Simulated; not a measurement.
# Au3Pr2Pb4, PBE: a self-consistent calculation at fixed positions

Program: an electronic-structure code (development build), plane waves with its own PAW datasets. The cell is a crystal's, with a point defect. It was generated, and needn't be a real material.

## Input

Lengths are in Å, energies in eV and positions fractional. Keys for the starting density, mixing and convergence are left out.

```yaml
crystal:
  lattice:
    - [-0.012273, 9.283243, 0.045301]
    - [4.569391, -0.006137, -0.010878]
    - [2.295319, 2.289231, -5.876095]
  atoms:
    - { symbol: Au, position: [0.200187, 0.378619, 0.24494] }
    - { symbol: Au, position: [0.309182, 0.617379, 0.743245] }
    - { symbol: Au, position: [0.821075, 0.639104, 0.749605] }
    - { symbol: Pr, position: [0.005228, 0.000979, 0.998857] }
    - { symbol: Pr, position: [0.507383, 0.978718, 0.998456] }
    - { symbol: Pb, position: [0.373019, 0.246072, 0.50915] }
    - { symbol: Pb, position: [0.862796, 0.25715, 0.497528] }
    - { symbol: Pb, position: [0.125187, 0.745064, 0.502525] }
    - { symbol: Pb, position: [0.634602, 0.748044, 0.50396] }
kpoints:
  mp_grid: { grid: [2, 4, 3], shift: [0.0, 0.0, 0.5] }
magnetization:
  spin_polarized: false
scf:
  occupations: { method: fermi_dirac }
  lower_state_search: "off"
hamiltonian:
  pseudopotentials: { kind: paw }
  xc: pbe
basis:
  ecutwfc: 420
```

## Result

- Free energy: -100942.2914 eV per cell, -11215.8102 eV per atom (its zero depends on the PAW datasets)
- Energy extrapolated to zero smearing: -100941.6978 eV per cell
- Valence electrons: 139
- k-points at the start of the run: 14
- Spin: not polarised

Electrons near each atom are the smooth valence density's integral over a sphere (radii in Å: Au 1.40, Pr 1.40, Pb 1.40). The spheres may overlap, only waves up to 11 Å⁻¹ are summed, and the values aren't ionic charges.

| Atom | Electrons |
|---|---|
| Au 1 | 17.95 |
| Au 2 | 18.01 |
| Au 3 | 17.99 |
| Pr 4 | 10.29 |
| Pr 5 | 10.29 |
| Pb 6 | 12.23 |
| Pb 7 | 12.17 |
| Pb 8 | 12.26 |
| Pb 9 | 12.13 |

Long-wave Fourier components of the smooth valence density, as its integral over the cell times exp(-iG·r), in electrons:

| h k l | d, Å | Re | Im |
|---|---|---|---|
| 1 0 0 | 8.664 | 6.66 | -16.3 |
| 1 0 1 | 5.962 | -14.4 | -5.41 |
| 0 0 1 | 5.882 | -26.5 | 17.7 |
| 2 0 0 | 4.332 | -19.1 | 11.6 |
| 2 0 1 | 4.303 | -11.0 | -9.99 |
| 0 1 1 | 4.266 | -14.6 | -9.29 |
| 0 1 0 | 4.253 | -15.7 | 12.1 |
| 1 0 -1 | 4.213 | 13.5 | 3.42 |
| 1 -1 0 | 4.037 | 6.59 | 13.2 |
| 1 1 1 | 4.035 | 3.21 | 9.41 |
| 1 -1 -1 | 3.649 | -11.2 | 6.71 |
| 1 1 0 | 3.630 | -13.4 | 8.67 |
| 2 -1 0 | 3.260 | 17.4 | -4.06 |
| 2 1 1 | 3.252 | 17.1 | -2.69 |

This state isn't known to be the ground state.
